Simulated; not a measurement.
# Rh8Si8, a composed functional: a self-consistent calculation at fixed positions

Program: an electronic-structure code (development build), plane waves with its own PAW datasets. The cell is a slab in vacuum. It was generated, and needn't be a real material.

## Input

Lengths are in Å, energies in eV and positions fractional. Keys for the starting density, mixing and convergence are left out.

```yaml
crystal:
  lattice:
    - [4.608304, 0.0, 0.0]
    - [-2.233389, 4.959121, 0.0]
    - [0.0, 0.0, 24.84627586]
  atoms:
    - { symbol: Rh, position: [0.780824, 0.090625, 0.37812433] }
    - { symbol: Rh, position: [0.786525, 0.099968, 0.57620188] }
    - { symbol: Rh, position: [0.715444, 0.413085, 0.47111231] }
    - { symbol: Rh, position: [0.744468, 0.419414, 0.65747448] }
    - { symbol: Rh, position: [0.233392, 0.920949, 0.43988735] }
    - { symbol: Rh, position: [0.212034, 0.900874, 0.62582011] }
    - { symbol: Rh, position: [0.319853, 0.617295, 0.34493006] }
    - { symbol: Rh, position: [0.335448, 0.603453, 0.53252897] }
    - { symbol: Si, position: [0.814836, 0.60836, 0.38708383] }
    - { symbol: Si, position: [0.828023, 0.620227, 0.57019594] }
    - { symbol: Si, position: [0.703453, 0.892171, 0.47995885] }
    - { symbol: Si, position: [0.726836, 0.899938, 0.65789642] }
    - { symbol: Si, position: [0.199449, 0.38553, 0.43859579] }
    - { symbol: Si, position: [0.214958, 0.398738, 0.6252495] }
    - { symbol: Si, position: [0.324487, 0.138402, 0.34210358] }
    - { symbol: Si, position: [0.322386, 0.126988, 0.53637707] }
kpoints:
  mp_grid: { grid: [4, 4, 1], shift: [0.0, 0.5, 0.0] }
magnetization:
  spin_polarized: false
scf:
  occupations: { method: fermi_dirac }
  lower_state_search: "off"
hamiltonian:
  pseudopotentials: { kind: paw }
  xc: { exchange: rpbe, correlation: vwn5 }
efield:
  axis: 3
  dipole_correction: true
basis:
  ecutwfc: 420
```

## Result

- Free energy: -56919.2359 eV per cell, -3557.4522 eV per atom (its zero depends on the PAW datasets)
- Energy extrapolated to zero smearing: -56919.1405 eV per cell
- Valence electrons: 168
- k-points at the start of the run: 8
- Spin: not polarised

Electrons near each atom are the smooth valence density's integral over a sphere (radii in Å: Rh 1.40, Si 1.40). The spheres may overlap, only waves up to 11 Å⁻¹ are summed, and the values aren't ionic charges.

| Atom | Electrons |
|---|---|
| Rh 1 | 16.43 |
| Rh 2 | 16.81 |
| Rh 3 | 16.70 |
| Rh 4 | 16.44 |
| Rh 5 | 16.59 |
| Rh 6 | 16.66 |
| Rh 7 | 16.24 |
| Rh 8 | 16.75 |
| Si 9 | 3.68 |
| Si 10 | 3.89 |
| Si 11 | 3.80 |
| Si 12 | 3.60 |
| Si 13 | 3.68 |
| Si 14 | 3.72 |
| Si 15 | 3.26 |
| Si 16 | 3.69 |

Long-wave Fourier components of the smooth valence density, as its integral over the cell times exp(-iG·r), in electrons:

| h k l | d, Å | Re | Im |
|---|---|---|---|
| 0 0 1 | 24.846 | -131 | 3.19 |
| 0 0 2 | 12.423 | 49.4 | -3.73 |
| 0 0 3 | 8.282 | 20.6 | 1.33 |
| 0 0 4 | 6.212 | -40.1 | 2.08 |
| 0 0 5 | 4.969 | 16.2 | -4.35 |
| 0 1 0 | 4.959 | 0.79 | 2.45 |
| 0 1 1 | 4.863 | 2.00 | -2.59 |
| 0 1 -1 | 4.863 | -6.27 | -0.78 |
| 0 1 2 | 4.606 | -0.99 | 1.09 |
| 0 1 -2 | 4.606 | 5.57 | -0.73 |
| 0 1 3 | 4.255 | 3.37 | 0.13 |
| 0 1 -3 | 4.255 | 7.50 | 0.77 |
| 1 0 0 | 4.202 | -5.48 | 2.75 |
| 1 -1 0 | 4.156 | -29.8 | 1.24 |

This state isn't known to be the ground state.
